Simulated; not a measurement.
# Se4Te4Cd6, a composed functional: a self-consistent calculation at fixed positions

Program: an electronic-structure code (development build), plane waves with its own PAW datasets. The cell is a known structure type with other elements put in, at an estimated volume. It was generated, and needn't be a real material.

## Input

Lengths are in Å, energies in eV and positions fractional. Keys for the starting density, mixing and convergence are left out.

```yaml
crystal:
  lattice:
    - [-4.653934, 4.653934, 4.653934]
    - [4.653934, -4.653934, 4.653934]
    - [4.653934, 4.653934, -4.653934]
  atoms:
    - { symbol: Se, position: [0.05, 0.05, 0.05] }
    - { symbol: Se, position: [0.5, 0.0, 0.45] }
    - { symbol: Se, position: [0.45, 0.5, 0.0] }
    - { symbol: Se, position: [0.0, 0.45, 0.5] }
    - { symbol: Te, position: [0.56, 0.56, 0.56] }
    - { symbol: Te, position: [0.5, 0.0, 0.94] }
    - { symbol: Te, position: [0.94, 0.5, 0.0] }
    - { symbol: Te, position: [0.0, 0.94, 0.5] }
    - { symbol: Cd, position: [0.25, 0.562, 0.312] }
    - { symbol: Cd, position: [0.75, 0.938, 0.188] }
    - { symbol: Cd, position: [0.312, 0.25, 0.562] }
    - { symbol: Cd, position: [0.188, 0.75, 0.938] }
    - { symbol: Cd, position: [0.562, 0.312, 0.25] }
    - { symbol: Cd, position: [0.938, 0.188, 0.75] }
kpoints:
  mp_grid: { grid: [3, 3, 3], shift: [0.5, 0.5, 0.5] }
magnetization:
  spin_polarized: false
scf:
  occupations: { method: gaussian, width: 0.1385 }
  lower_state_search: "off"
hamiltonian:
  pseudopotentials: { kind: paw }
  xc:
    exchange: { pbe: { weight: 1.0, kappa: 0.734, mu: 0.2012 } }
    correlation: lda
basis:
  ecutwfc: 420
```

## Result

- Free energy: -99833.0824 eV per cell, -7130.9345 eV per atom (its zero depends on the PAW datasets)
- Energy extrapolated to zero smearing: -99832.9614 eV per cell
- Valence electrons: 248
- k-points at the start of the run: 4
- Spin: not polarised

Electrons near each atom are the smooth valence density's integral over a sphere (radii in Å: Se 1.40, Te 1.40, Cd 1.40). The spheres may overlap, only waves up to 11 Å⁻¹ are summed, and the values aren't ionic charges.

| Atom | Electrons |
|---|---|
| Se 1 | 14.83 |
| Se 2 | 14.83 |
| Se 3 | 14.83 |
| Se 4 | 14.83 |
| Te 5 | 14.24 |
| Te 6 | 14.24 |
| Te 7 | 14.24 |
| Te 8 | 14.24 |
| Cd 9 | 18.75 |
| Cd 10 | 18.75 |
| Cd 11 | 18.75 |
| Cd 12 | 18.75 |
| Cd 13 | 18.75 |
| Cd 14 | 18.75 |

Long-wave Fourier components of the smooth valence density, as its integral over the cell times exp(-iG·r), in electrons:

| h k l | d, Å | Re | Im |
|---|---|---|---|
| 0 0 1 | 6.582 | 0.00 | -18.5 |
| 0 1 0 | 6.582 | 0.00 | -18.5 |
| 0 1 -1 | 6.582 | 0.00 | 18.5 |
| 1 0 0 | 6.582 | 0.00 | -18.5 |
| 1 0 -1 | 6.582 | 0.00 | -18.5 |
| 1 -1 0 | 6.582 | 0.00 | 18.5 |
| 1 1 -1 | 4.654 | -18.8 | 0.00 |
| 1 -1 1 | 4.654 | -18.8 | 0.00 |
| 1 -1 -1 | 4.654 | -18.8 | 0.00 |
| 0 1 1 | 3.800 | 16.1 | 25.0 |
| 0 1 -2 | 3.800 | 16.1 | 25.0 |
| 0 2 -1 | 3.800 | -16.1 | 25.0 |
| 1 0 1 | 3.800 | 16.1 | 25.0 |
| 1 0 -2 | 3.800 | -16.1 | -25.0 |

This state isn't known to be the ground state.
